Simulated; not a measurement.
# BaNbO3, PBE: a self-consistent calculation at fixed positions

Program: an electronic-structure code (development build), plane waves with its own PAW datasets. The cell is strained, with displaced atoms. It was generated, and needn't be a real material.

## Input

Lengths are in Å, energies in eV and positions fractional. Keys for the starting density, mixing and convergence are left out.

```yaml
crystal:
  lattice:
    - [4.14051, -0.097596, -0.01782]
    - [-0.097596, 4.006957, 0.114926]
    - [-0.01782, 0.114926, 4.18239]
  atoms:
    - { symbol: Ba, position: [0.532746, 0.436571, 0.488014] }
    - { symbol: Nb, position: [0.993319, 0.999285, 0.989755] }
    - { symbol: O, position: [0.975459, 0.995842, 0.461288] }
    - { symbol: O, position: [0.493027, 0.036461, 0.044258] }
    - { symbol: O, position: [0.014904, 0.500312, 0.992513] }
kpoints:
  mp_grid: { grid: [4, 5, 4], shift: [0.0, 0.0, 0.0] }
magnetization:
  spin_polarized: false
scf:
  occupations: { method: fermi_dirac }
  lower_state_search: "off"
hamiltonian:
  pseudopotentials: { kind: paw }
  xc: pbe
basis:
  ecutwfc: 420
```

## Result

- Free energy: -12210.1460 eV per cell, -2442.0292 eV per atom (its zero depends on the PAW datasets)
- Energy extrapolated to zero smearing: -12210.1098 eV per cell
- Valence electrons: 41
- k-points at the start of the run: 42
- Spin: not polarised

Electrons near each atom are the smooth valence density's integral over a sphere (radii in Å: Ba 1.40, Nb 1.40, O 0.95). The spheres may overlap, only waves up to 11 Å⁻¹ are summed, and the values aren't ionic charges.

| Atom | Electrons |
|---|---|
| Ba 1 | 7.46 |
| Nb 2 | 11.84 |
| O 3 | 5.73 |
| O 4 | 5.73 |
| O 5 | 5.75 |

Long-wave Fourier components of the smooth valence density, as the integral over the cell of the density times exp(-iG·r), in electrons:

| h k l | d, Å | Re | Im |
|---|---|---|---|
| 0 0 1 | 4.177 | 8.55 | -2.33 |
| 1 0 0 | 4.137 | 8.61 | 1.58 |
| 0 1 0 | 3.999 | 8.81 | -3.06 |
| 0 1 1 | 2.973 | 4.77 | -1.61 |
| 1 0 -1 | 2.949 | 5.51 | -2.72 |
| 1 -1 0 | 2.946 | 4.99 | -1.88 |
| 1 0 1 | 2.930 | 5.75 | -0.64 |
| 0 1 -1 | 2.811 | 4.84 | 1.96 |
| 1 1 0 | 2.809 | 4.89 | 2.86 |
| 1 -1 -1 | 2.461 | -7.44 | 0.18 |
| 1 1 1 | 2.370 | -7.38 | 0.35 |
| 1 -1 1 | 2.357 | -7.61 | 0.29 |
| 1 1 -1 | 2.294 | -7.73 | 0.12 |
| 0 0 2 | 2.089 | 13.9 | 0.82 |

This state isn't known to be the ground state.
